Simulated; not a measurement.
# C2Cl6F6Si2, r2SCAN: a self-consistent calculation at fixed positions

Program: an electronic-structure code (development build), plane waves with its own PAW datasets. The cell is strained, with displaced atoms. It was generated, and needn't be a real material.

## Input

Lengths are in Å, energies in eV and positions fractional. Keys for the starting density, mixing and convergence are left out.

```yaml
crystal:
  lattice:
    - [5.750534, 4.408989, 0.105937]
    - [5.777994, -4.443066, 0.067543]
    - [0.1999, -0.026316, -6.100843]
  atoms:
    - { symbol: C, position: [0.360923, 0.338587, 0.231719] }
    - { symbol: C, position: [0.656421, 0.640043, 0.759329] }
    - { symbol: Cl, position: [0.307728, 0.936508, 0.186175] }
    - { symbol: Cl, position: [0.052112, 0.694754, 0.80352] }
    - { symbol: Cl, position: [0.70637, 0.036553, 0.811679] }
    - { symbol: Cl, position: [0.954897, 0.298173, 0.182749] }
    - { symbol: F, position: [0.379737, 0.362955, 0.020029] }
    - { symbol: F, position: [0.628392, 0.636318, 0.982236] }
    - { symbol: Cl, position: [0.176748, 0.171646, 0.65615] }
    - { symbol: Cl, position: [0.837209, 0.825262, 0.358646] }
    - { symbol: Si, position: [0.182785, 0.187826, 0.310922] }
    - { symbol: Si, position: [0.79309, 0.809378, 0.692229] }
    - { symbol: F, position: [0.526052, 0.294299, 0.311621] }
    - { symbol: F, position: [0.700475, 0.481201, 0.681658] }
    - { symbol: F, position: [0.485455, 0.687729, 0.682601] }
    - { symbol: F, position: [0.290738, 0.514326, 0.311075] }
kpoints:
  mp_grid: { grid: [3, 3, 3], shift: [0.0, 0.0, 0.5] }
magnetization:
  spin_polarized: false
scf:
  occupations: { method: fermi_dirac }
  lower_state_search: "off"
hamiltonian:
  pseudopotentials: { kind: paw }
  xc: r2scan
basis:
  ecutwfc: 500
```

## Result

- Free energy: -13145.4623 eV per cell, -821.5914 eV per atom (its zero depends on the PAW datasets)
- Energy extrapolated to zero smearing: -13145.4623 eV per cell
- Valence electrons: 100
- k-points at the start of the run: 14
- Spin: not polarised

Electrons near each atom are the smooth valence density's integral over a sphere (radii in Å: C 1.06, Cl 1.28, F 0.96, Si 1.40). The spheres may overlap, only waves up to 11 Å⁻¹ are summed, and the values aren't ionic charges.

| Atom | Electrons |
|---|---|
| C 1 | 6.12 |
| C 2 | 6.43 |
| Cl 3 | 6.35 |
| Cl 4 | 6.38 |
| Cl 5 | 6.52 |
| Cl 6 | 6.48 |
| F 7 | 6.93 |
| F 8 | 6.87 |
| Cl 9 | 6.26 |
| Cl 10 | 6.30 |
| Si 11 | 4.88 |
| Si 12 | 5.34 |
| F 13 | 7.00 |
| F 14 | 7.05 |
| F 15 | 6.99 |
| F 16 | 6.90 |

Long-wave Fourier components of the smooth valence density, as its integral over the cell times exp(-iG·r), in electrons:

| h k l | d, Å | Re | Im |
|---|---|---|---|
| 0 1 0 | 7.041 | -14.7 | 0.41 |
| 1 0 0 | 7.001 | -14.7 | 0.50 |
| 0 0 1 | 6.103 | 3.00 | 0.27 |
| 1 1 0 | 5.764 | -2.74 | 0.28 |
| 0 1 1 | 4.652 | -20.8 | -1.11 |
| 1 0 1 | 4.609 | -21.8 | -0.22 |
| 1 0 -1 | 4.592 | 13.9 | -0.64 |
| 0 1 -1 | 4.572 | 15.2 | -0.03 |
| 1 -1 0 | 4.426 | 25.1 | -0.49 |
| 1 1 1 | 4.228 | 12.3 | -0.70 |
| 1 1 -1 | 4.154 | -14.2 | 0.00 |
| 1 -1 -1 | 3.598 | 0.55 | -1.29 |
| 1 -1 1 | 3.568 | 0.14 | 2.22 |
| 1 2 0 | 3.532 | 0.08 | 0.57 |

This state isn't known to be the ground state.
